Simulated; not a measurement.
# Si2Cu2Lu2, PBE0: a self-consistent calculation at fixed positions

Program: an electronic-structure code (development build), plane waves with its own PAW datasets. The cell is strained, with displaced atoms. It was generated, and needn't be a real material.

## Input

Lengths are in Å, energies in eV and positions fractional. Keys for the starting density, mixing and convergence are left out.

```yaml
crystal:
  lattice:
    - [2.096261, 3.521485, -0.018006]
    - [-1.934755, 3.428239, 0.00309]
    - [-0.035961, -0.01468, 6.888419]
  atoms:
    - { symbol: Si, position: [0.376545, 0.282217, 0.746759] }
    - { symbol: Si, position: [0.779317, 0.613296, 0.246309] }
    - { symbol: Cu, position: [0.3873, 0.348016, 0.245353] }
    - { symbol: Cu, position: [0.653898, 0.659517, 0.715178] }
    - { symbol: Lu, position: [0.005751, 0.040451, 0.003898] }
    - { symbol: Lu, position: [0.964892, 0.019106, 0.529457] }
kpoints:
  mp_grid: { grid: [3, 3, 2], shift: [0, 0, 0] }
magnetization:
  spin_polarized: false
scf:
  occupations: { method: fermi_dirac }
hamiltonian:
  pseudopotentials: { kind: paw }
  xc: pbe0
basis:
  ecutwfc: 420
```

## Result

The hybrid ran on the mesh above. Its free energy and density were then corrected to a 5×5×3 mesh, by adding the change that a PBE run showed between the two meshes.

- Free energy: -43983.4819 eV per cell, -7330.5803 eV per atom (its zero depends on the PAW datasets)
- Valence electrons: 96
- k-points at the start of the run: 10
- Spin: not polarised

Electrons near each atom are the smooth valence density's integral over a sphere (radii in Å: Si 1.40, Cu 1.40, Lu 1.40). The spheres may overlap, only waves up to 11 Å⁻¹ are summed, and the values aren't ionic charges.

| Atom | Electrons |
|---|---|
| Si 1 | 3.90 |
| Si 2 | 3.80 |
| Cu 3 | 19.00 |
| Cu 4 | 19.19 |
| Lu 5 | 22.99 |
| Lu 6 | 23.15 |

Long-wave Fourier components of the smooth valence density, as the integral over the cell of the density times exp(-iG·r), in electrons:

| h k l | d, Å | Re | Im |
|---|---|---|---|
| 0 0 1 | 6.888 | -2.99 | 3.22 |
| 1 0 0 | 3.556 | 15.5 | 6.67 |
| 1 1 0 | 3.472 | 26.7 | -1.94 |
| 0 0 2 | 3.444 | 3.17 | -15.3 |
| 0 1 0 | 3.416 | 17.4 | -7.03 |
| 1 0 -1 | 3.174 | 22.5 | -12.0 |
| 1 0 1 | 3.146 | -18.0 | -2.76 |
| 1 1 -1 | 3.105 | -25.0 | -2.23 |
| 1 1 1 | 3.096 | 26.7 | -4.56 |
| 0 1 1 | 3.069 | -20.7 | -1.08 |
| 0 1 -1 | 3.052 | 23.2 | -9.57 |
| 1 0 -2 | 2.488 | 40.7 | 3.41 |
| 1 0 2 | 2.460 | 51.0 | -1.17 |
| 1 1 -2 | 2.450 | 38.7 | -1.21 |

This state isn't known to be the ground state.
